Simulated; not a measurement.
# I9Ge12Li12, PBE: a self-consistent calculation at fixed positions

Program: an electronic-structure code (development build), plane waves with its own PAW datasets. The cell is a slab in vacuum. It was generated, and needn't be a real material.

## Input

Lengths are in Å, energies in eV and positions fractional. Keys for the starting density, mixing and convergence are left out.

```yaml
crystal:
  lattice:
    - [7.185683, 0.0, 0.0]
    - [-0.148721, 4.951715, 0.0]
    - [0.0, 0.0, 39.71761401]
  atoms:
    - { symbol: I, position: [0.760035, 0.769351, 0.298251] }
    - { symbol: I, position: [0.271901, 0.300616, 0.49824274] }
    - { symbol: I, position: [0.80125, 0.831444, 0.70178877] }
    - { symbol: I, position: [0.272343, 0.790796, 0.34951445] }
    - { symbol: I, position: [0.786489, 0.313749, 0.55279021] }
    - { symbol: I, position: [0.302438, 0.859935, 0.75408001] }
    - { symbol: I, position: [0.267128, 0.763419, 0.24700472] }
    - { symbol: I, position: [0.781836, 0.279459, 0.44792571] }
    - { symbol: I, position: [0.289102, 0.840313, 0.64762819] }
    - { symbol: Ge, position: [0.450771, 0.277134, 0.29881325] }
    - { symbol: Ge, position: [0.974202, 0.818241, 0.50130077] }
    - { symbol: Ge, position: [0.499787, 0.33073, 0.7000071] }
    - { symbol: Ge, position: [0.076791, 0.254744, 0.29864874] }
    - { symbol: Ge, position: [0.601968, 0.789538, 0.50076474] }
    - { symbol: Ge, position: [0.122255, 0.330007, 0.70101138] }
    - { symbol: Ge, position: [0.749629, 0.752735, 0.21401084] }
    - { symbol: Ge, position: [0.274028, 0.276629, 0.41358315] }
    - { symbol: Ge, position: [0.795473, 0.808036, 0.6153448] }
    - { symbol: Ge, position: [0.768617, 0.78244, 0.38280845] }
    - { symbol: Ge, position: [0.298673, 0.312665, 0.58586274] }
    - { symbol: Ge, position: [0.806466, 0.843598, 0.78598916] }
    - { symbol: Li, position: [0.590273, 0.306475, 0.36762493] }
    - { symbol: Li, position: [0.100551, 0.808822, 0.56818254] }
    - { symbol: Li, position: [0.619033, 0.343746, 0.77059955] }
    - { symbol: Li, position: [0.958527, 0.284388, 0.36815283] }
    - { symbol: Li, position: [0.47567, 0.810156, 0.57032488] }
    - { symbol: Li, position: [0.009126, 0.335468, 0.77209919] }
    - { symbol: Li, position: [0.952026, 0.261889, 0.229066] }
    - { symbol: Li, position: [0.471146, 0.784154, 0.43017862] }
    - { symbol: Li, position: [0.995979, 0.331395, 0.63336127] }
    - { symbol: Li, position: [0.560131, 0.258485, 0.22965627] }
    - { symbol: Li, position: [0.080751, 0.782575, 0.43135013] }
    - { symbol: Li, position: [0.601977, 0.320085, 0.63192762] }
kpoints:
  mp_grid: { grid: [3, 4, 1], shift: [0.5, 0.5, 0.0] }
magnetization:
  spin_polarized: false
scf:
  occupations: { method: fermi_dirac }
  lower_state_search: "off"
hamiltonian:
  pseudopotentials: { kind: paw }
  xc: pbe
efield:
  axis: 3
  dipole_correction: true
  amplitude: 0.181
basis:
  ecutwfc: 420
```

## Result

- Free energy: -121606.8106 eV per cell, -3685.0549 eV per atom (its zero depends on the PAW datasets)
- Energy extrapolated to zero smearing: -121606.3613 eV per cell
- Valence electrons: 357
- k-points at the start of the run: 6
- Spin: not polarised

Electrons near each atom are the smooth valence density's integral over a sphere (radii in Å: I 1.40, Ge 1.40, Li 1.40). The spheres may overlap, only waves up to 11 Å⁻¹ are summed, and the values aren't ionic charges.

| Atom | Electrons |
|---|---|
| I 1 | 14.97 |
| I 2 | 14.97 |
| I 3 | 14.95 |
| I 4 | 14.95 |
| I 5 | 14.95 |
| I 6 | 15.00 |
| I 7 | 14.99 |
| I 8 | 14.97 |
| I 9 | 14.96 |
| Ge 10 | 12.50 |
| Ge 11 | 12.52 |
| Ge 12 | 12.49 |
| Ge 13 | 12.50 |
| Ge 14 | 12.48 |
| Ge 15 | 12.49 |
| Ge 16 | 12.49 |
| Ge 17 | 12.53 |
| Ge 18 | 12.53 |
| Ge 19 | 12.56 |
| Ge 20 | 12.55 |
| Ge 21 | 12.48 |
| Li 22 | 2.51 |
| Li 23 | 2.48 |
| Li 24 | 2.40 |
| Li 25 | 2.48 |
| Li 26 | 2.48 |
| Li 27 | 2.39 |
| Li 28 | 2.38 |
| Li 29 | 2.45 |
| Li 30 | 2.47 |
| Li 31 | 2.43 |
| Li 32 | 2.45 |
| Li 33 | 2.50 |

Long-wave Fourier components of the smooth valence density, as its integral over the cell times exp(-iG·r), in electrons:

| h k l | d, Å | Re | Im |
|---|---|---|---|
| 0 0 1 | 39.718 | -179 | -0.37 |
| 0 0 2 | 19.859 | -59.0 | -0.18 |
| 0 0 3 | 13.239 | 38.7 | 1.56 |
| 0 0 4 | 9.929 | 57.6 | -1.95 |
| 0 0 5 | 7.944 | -29.7 | 0.13 |
| 1 0 0 | 7.182 | 0.28 | 4.42 |
| 1 0 1 | 7.068 | -1.10 | 2.94 |
| 1 0 -1 | 7.068 | -0.91 | -1.63 |
| 1 0 2 | 6.754 | 5.68 | 12.1 |
| 1 0 -2 | 6.754 | 4.41 | 7.85 |
| 0 0 6 | 6.620 | -8.64 | 1.71 |
| 1 0 3 | 6.313 | -7.40 | -30.0 |
| 1 0 -3 | 6.313 | -7.89 | -26.0 |
| 1 0 4 | 5.819 | 1.39 | 3.23 |

This state isn't known to be the ground state.
